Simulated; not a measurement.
# Pr4Cu4S8, a composed functional: a self-consistent calculation at fixed positions

Program: an electronic-structure code (development build), plane waves with its own PAW datasets. The cell is strained, with displaced atoms. It was generated, and needn't be a real material.

## Input

Lengths are in Å, energies in eV and positions fractional. Keys for the starting density, mixing and convergence are left out.

```yaml
crystal:
  lattice:
    - [6.608912, -0.016014, 0.063911]
    - [-0.017645, 7.271485, -0.065479]
    - [-0.979227, -0.058998, 6.985791]
  atoms:
    - { symbol: Pr, position: [0.839889, 0.055981, 0.201346] }
    - { symbol: Pr, position: [0.28435, 0.535419, 0.309088] }
    - { symbol: Pr, position: [0.177945, 0.926674, 0.822185] }
    - { symbol: Pr, position: [0.817466, 0.474371, 0.704596] }
    - { symbol: Cu, position: [0.406314, 0.089584, 0.466965] }
    - { symbol: Cu, position: [0.609422, 0.666115, 0.04539] }
    - { symbol: Cu, position: [0.566625, 0.859087, 0.522976] }
    - { symbol: Cu, position: [0.385614, 0.346021, 0.955809] }
    - { symbol: S, position: [0.40991, 0.647973, 0.732953] }
    - { symbol: S, position: [0.604515, 0.168838, 0.813877] }
    - { symbol: S, position: [0.601465, 0.350964, 0.258847] }
    - { symbol: S, position: [0.402542, 0.877495, 0.21507] }
    - { symbol: S, position: [0.079975, 0.217852, 0.51259] }
    - { symbol: S, position: [0.923964, 0.738734, 0.014466] }
    - { symbol: S, position: [0.88118, 0.745621, 0.505581] }
    - { symbol: S, position: [0.118156, 0.277786, 0.986901] }
kpoints:
  mp_grid: { grid: [3, 3, 3], shift: [0.5, 0.0, 0.5] }
magnetization:
  spin_polarized: false
scf:
  occupations: { method: fermi_dirac }
  lower_state_search: "off"
hamiltonian:
  pseudopotentials: { kind: paw }
  xc: { exchange: pbe, correlation: lyp }
basis:
  ecutwfc: 420
```

## Result

- Free energy: -61457.1407 eV per cell, -3841.0713 eV per atom (its zero depends on the PAW datasets)
- Energy extrapolated to zero smearing: -61456.1732 eV per cell
- Valence electrons: 176
- k-points at the start of the run: 14
- Spin: not polarised

Electrons near each atom are the smooth valence density's integral over a sphere (radii in Å: Pr 1.40, Cu 1.40, S 1.32). The spheres may overlap, only waves up to 11 Å⁻¹ are summed, and the values aren't ionic charges.

| Atom | Electrons |
|---|---|
| Pr 1 | 10.38 |
| Pr 2 | 10.46 |
| Pr 3 | 10.43 |
| Pr 4 | 10.44 |
| Cu 5 | 18.84 |
| Cu 6 | 18.63 |
| Cu 7 | 19.04 |
| Cu 8 | 19.23 |
| S 9 | 5.43 |
| S 10 | 5.36 |
| S 11 | 5.45 |
| S 12 | 5.49 |
| S 13 | 5.38 |
| S 14 | 5.55 |
| S 15 | 5.48 |
| S 16 | 5.88 |

Long-wave Fourier components of the smooth valence density, as its integral over the cell times exp(-iG·r), in electrons:

| h k l | d, Å | Re | Im |
|---|---|---|---|
| 0 1 0 | 7.271 | 5.68 | 5.97 |
| 0 0 1 | 6.994 | 2.48 | -1.25 |
| 1 0 0 | 6.554 | -46.0 | -3.90 |
| 1 0 -1 | 5.124 | 3.58 | -5.52 |
| 0 1 -1 | 5.086 | -31.5 | -0.22 |
| 0 1 1 | 4.996 | -29.0 | -8.00 |
| 1 -1 0 | 4.885 | 19.7 | 2.53 |
| 1 1 0 | 4.851 | -23.2 | -8.74 |
| 1 0 1 | 4.501 | 7.58 | 5.79 |
| 1 1 -1 | 4.203 | 17.3 | 12.7 |
| 1 -1 -1 | 4.174 | 19.3 | 1.51 |
| 1 -1 1 | 3.855 | 55.8 | -6.13 |
| 1 1 1 | 3.799 | 37.2 | 6.24 |
| 0 2 0 | 3.635 | -4.39 | 2.12 |

This state isn't known to be the ground state.
